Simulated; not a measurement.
# Ta2O9CaBa3, a composed functional: a self-consistent calculation at fixed positions

Program: an electronic-structure code (development build), plane waves with its own PAW datasets. The cell is a known structure type with other elements put in, then strained and with its atoms displaced. It was generated, and needn't be a real material.

## Input

Lengths are in Å, energies in eV and positions fractional. Keys for the starting density, mixing and convergence are left out.

```yaml
crystal:
  lattice:
    - [2.900595, 5.031199, -0.016768]
    - [-2.905273, 5.0339, -0.00425]
    - [-0.015716, -0.015235, 7.267107]
  atoms:
    - { symbol: Ta, position: [0.359642, 0.33374, 0.160447] }
    - { symbol: Ta, position: [0.669313, 0.681835, 0.838536] }
    - { symbol: O, position: [0.116873, 0.701962, 0.327587] }
    - { symbol: O, position: [0.139371, 0.193078, 0.311878] }
    - { symbol: O, position: [0.662913, 0.152465, 0.316091] }
    - { symbol: O, position: [0.864146, 0.347787, 0.669437] }
    - { symbol: O, position: [0.329197, 0.862857, 0.662282] }
    - { symbol: O, position: [0.862806, 0.819716, 0.686967] }
    - { symbol: Ca, position: [0.016189, 0.003521, 0.514478] }
    - { symbol: Ba, position: [0.976191, 0.005236, 0.983733] }
    - { symbol: O, position: [0.490238, 0.52743, 0.026405] }
    - { symbol: O, position: [0.002623, 0.521306, 0.005461] }
    - { symbol: O, position: [0.516523, 0.006811, 0.002853] }
    - { symbol: Ba, position: [0.378266, 0.309636, 0.661552] }
    - { symbol: Ba, position: [0.670993, 0.656221, 0.328032] }
kpoints:
  mp_grid: { grid: [4, 4, 3], shift: [0.5, 0.5, 0.5] }
magnetization:
  spin_polarized: false
scf:
  occupations: { method: fermi_dirac }
  lower_state_search: "off"
hamiltonian:
  pseudopotentials: { kind: paw }
  xc: { exchange: r2scan, correlation: pbesol }
basis:
  ecutwfc: 500
```

## Result

- Free energy: -44813.9469 eV per cell, -2987.5965 eV per atom (its zero depends on the PAW datasets)
- Energy extrapolated to zero smearing: -44813.9469 eV per cell
- Valence electrons: 120
- k-points at the start of the run: 24
- Spin: not polarised

Electrons near each atom are the smooth valence density's integral over a sphere (radii in Å: Ta 1.40, O 0.95, Ca 1.40, Ba 1.40). The spheres may overlap, only waves up to 11 Å⁻¹ are summed, and the values aren't ionic charges.

| Atom | Electrons |
|---|---|
| Ta 1 | 11.68 |
| Ta 2 | 11.35 |
| O 3 | 5.70 |
| O 4 | 5.71 |
| O 5 | 5.78 |
| O 6 | 5.74 |
| O 7 | 5.78 |
| O 8 | 5.77 |
| Ca 9 | 9.55 |
| Ba 10 | 7.42 |
| O 11 | 5.84 |
| O 12 | 5.78 |
| O 13 | 5.84 |
| Ba 14 | 7.37 |
| Ba 15 | 7.39 |

Long-wave Fourier components of the smooth valence density, as its integral over the cell times exp(-iG·r), in electrons:

| h k l | d, Å | Re | Im |
|---|---|---|---|
| 0 0 1 | 7.267 | 4.77 | -0.46 |
| 1 1 0 | 5.032 | -2.96 | 2.08 |
| 0 1 0 | 5.031 | 0.44 | 1.18 |
| 1 0 0 | 5.027 | -0.07 | 2.69 |
| 1 0 -1 | 4.146 | -1.67 | 0.25 |
| 1 1 -1 | 4.145 | -23.4 | 5.03 |
| 0 1 1 | 4.140 | -23.4 | 4.40 |
| 0 1 -1 | 4.133 | 1.66 | -1.59 |
| 1 1 1 | 4.129 | 2.18 | 2.08 |
| 1 0 1 | 4.123 | -23.1 | 4.14 |
| 0 0 2 | 3.634 | -4.15 | -3.62 |
| 1 0 -2 | 2.953 | 14.6 | -4.84 |
| 1 1 -2 | 2.952 | 1.04 | 2.22 |
| 0 1 2 | 2.948 | -4.52 | 2.63 |

This state isn't known to be the ground state.
